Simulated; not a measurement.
# N2O2CH3, a composed functional: a self-consistent calculation at fixed positions

Program: an electronic-structure code (development build), plane waves with its own PAW datasets. The system is an isolated atom, molecule or cluster in a periodic box.

## Input

Lengths are in Å, energies in eV and positions fractional. Keys for the starting density, mixing and convergence are left out.

```yaml
crystal:
  lattice:
    - [11.467556, 0.0, 0.0]
    - [0.0, 11.952709, 0.0]
    - [0.0, 0.0, 10.388775]
  atoms:
    - { symbol: "N", position: [0.456310237, 0.386923604, 0.504662549], spin: 1.0 }
    - { symbol: O, position: [0.37935467, 0.460532136, 0.46949743], spin: 0.0 }
    - { symbol: C, position: [0.563307686, 0.461833217, 0.493997378], spin: 0.0 }
    - { symbol: O, position: [0.528319441, 0.568412505, 0.471818861], spin: 0.0 }
    - { symbol: "N", position: [0.415435584, 0.567326355, 0.496703023], spin: 0.0 }
    - { symbol: H, position: [0.620689114, 0.428741171, 0.414462326], spin: 0.0 }
    - { symbol: H, position: [0.612975379, 0.451692068, 0.585537674], spin: 0.0 }
    - { symbol: H, position: [0.379310886, 0.613076396, 0.417402021], spin: 0.0 }
kpoints:
  mp_grid: { grid: [1, 1, 1], shift: [0, 0, 0] }
magnetization:
  spin_polarized: true
scf:
  occupations: { method: fermi_dirac }
hamiltonian:
  pseudopotentials: { kind: paw }
  xc: { exchange: pbe, correlation: pbe, exx: { coeff: 0.119 } }
basis:
  ecutwfc: 420
```

## Result

- Free energy: -2193.6915 eV per cell, -274.2114 eV per atom (its zero depends on the PAW datasets)
- Valence electrons: 29
- k-points at the start of the run: 1
- Spin: collinear
- Total spin moment of the cell: about 1.0 μB

Electrons near each atom are the smooth valence density's integral over a sphere (radii in Å: N 1.02, O 0.95, C 1.06, H 0.66). The spheres may overlap, only waves up to 11 Å⁻¹ are summed, and the values aren't ionic charges. The spin moments are the program's own, from other spheres that don't overlap.

| Atom | Electrons | Spin moment, μB |
|---|---|---|
| N 1 | 5.35 | 0.32 |
| O 2 | 6.13 | 0.15 |
| C 3 | 4.93 | 0.00 |
| O 4 | 6.18 | 0.00 |
| N 5 | 5.82 | 0.01 |
| H 6 | 0.84 | 0.01 |
| H 7 | 0.86 | 0.01 |
| H 8 | 0.89 | 0.00 |

Long-wave Fourier components of the smooth valence density, as its integral over the cell times exp(-iG·r), in electrons:

| h k l | d, Å | Re | Im |
|---|---|---|---|
| 0 1 0 | 11.953 | -25.3 | -1.25 |
| 1 0 0 | 11.468 | -24.6 | -4.71 |
| 0 0 1 | 10.389 | -27.4 | -2.58 |
| 1 1 0 | 8.275 | 21.2 | 4.92 |
| 1 -1 0 | 8.275 | 21.5 | 3.12 |
| 0 1 1 | 7.841 | 24.3 | 3.49 |
| 0 1 -1 | 7.841 | 23.5 | -1.15 |
| 1 0 1 | 7.699 | 22.5 | 6.67 |
| 1 0 -1 | 7.699 | 23.9 | 2.51 |
| 1 1 1 | 6.473 | -19.7 | -6.61 |
| 1 1 -1 | 6.473 | -20.2 | -2.93 |
| 1 -1 1 | 6.473 | -19.4 | -5.00 |
| 1 -1 -1 | 6.473 | -21.6 | -1.18 |
| 0 2 0 | 5.976 | 16.3 | 1.44 |

This state isn't known to be the ground state.
